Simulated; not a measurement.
# Sb2Ni2O2C2, r2SCAN +U: a self-consistent calculation at fixed positions

Program: an electronic-structure code (development build), plane waves with its own PAW datasets. The cell is a known structure type with other elements put in, then strained and with its atoms displaced. It was generated, and needn't be a real material.

## Input

Lengths are in Å, energies in eV and positions fractional. Keys for the starting density, mixing and convergence are left out.

```yaml
crystal:
  lattice:
    - [3.717062, -0.02149, -0.046954]
    - [-0.02149, 3.797469, -0.007814]
    - [-0.093998, -0.015642, 7.570927]
  atoms:
    - { symbol: Sb, position: [0.263638, 0.262067, 0.145453] }
    - { symbol: Sb, position: [0.74009, 0.753598, 0.852924] }
    - { symbol: Ni, position: [0.775876, 0.241641, 0.494836], spin: 2.0 }
    - { symbol: Ni, position: [0.262625, 0.757839, 0.514955], spin: 2.0 }
    - { symbol: O, position: [0.774985, 0.256849, 0.021352] }
    - { symbol: O, position: [0.256475, 0.741536, 0.000736] }
    - { symbol: C, position: [0.240277, 0.263507, 0.621493] }
    - { symbol: C, position: [0.763441, 0.759437, 0.376369] }
kpoints:
  mp_grid: { grid: [5, 5, 3], shift: [0.5, 0.0, 0.5] }
magnetization:
  spin_polarized: true
scf:
  occupations: { method: fermi_dirac }
hamiltonian:
  pseudopotentials: { kind: paw }
  xc: r2scan
  hubbard:
    projectors: all-electron-ortho-atomic
    sites: [{ species: Ni, l: d, u_eff: 4.73 }]
basis:
  ecutwfc: 500
```

## Result

- Free energy: -26316.7936 eV per cell, -3289.5992 eV per atom (its zero depends on the PAW datasets)
- Energy extrapolated to zero smearing: -26316.7736 eV per cell
- Valence electrons: 86
- k-points at the start of the run: 38
- Spin: collinear
- Total spin moment of the cell: about 1.4 μB

Electrons near each atom are the smooth valence density's integral over a sphere (radii in Å: Sb 1.40, Ni 1.38, O 0.95, C 1.06). The spheres may overlap, only waves up to 11 Å⁻¹ are summed, and the values aren't ionic charges. The spin moments are the program's own, from other spheres that don't overlap.

| Atom | Electrons | Spin moment, μB |
|---|---|---|
| Sb 1 | 13.11 | 0.00 |
| Sb 2 | 12.93 | 0.00 |
| Ni 3 | 17.93 | 0.87 |
| Ni 4 | 17.88 | 0.88 |
| O 5 | 5.80 | 0.00 |
| O 6 | 5.79 | 0.00 |
| C 7 | 3.54 | -0.14 |
| C 8 | 3.47 | -0.17 |

Long-wave Fourier components of the smooth valence density, as its integral over the cell times exp(-iG·r), in electrons:

| h k l | d, Å | Re | Im |
|---|---|---|---|
| 0 0 1 | 7.569 | -11.8 | 0.29 |
| 0 1 0 | 3.797 | 0.42 | 0.01 |
| 0 0 2 | 3.784 | 33.7 | -3.25 |
| 1 0 0 | 3.716 | 0.70 | -0.20 |
| 0 1 -1 | 3.400 | 11.8 | -0.52 |
| 0 1 1 | 3.388 | -16.2 | 0.64 |
| 1 0 -1 | 3.369 | 7.41 | 0.11 |
| 1 0 1 | 3.303 | -10.8 | -0.15 |
| 0 1 -2 | 2.686 | 18.2 | -1.19 |
| 1 0 -2 | 2.685 | 23.3 | -0.73 |
| 0 1 2 | 2.675 | -16.1 | 0.71 |
| 1 -1 0 | 2.671 | -13.7 | 4.81 |
| 1 1 0 | 2.641 | 13.8 | -2.53 |
| 1 0 2 | 2.619 | -19.1 | 0.10 |

This state isn't known to be the ground state.
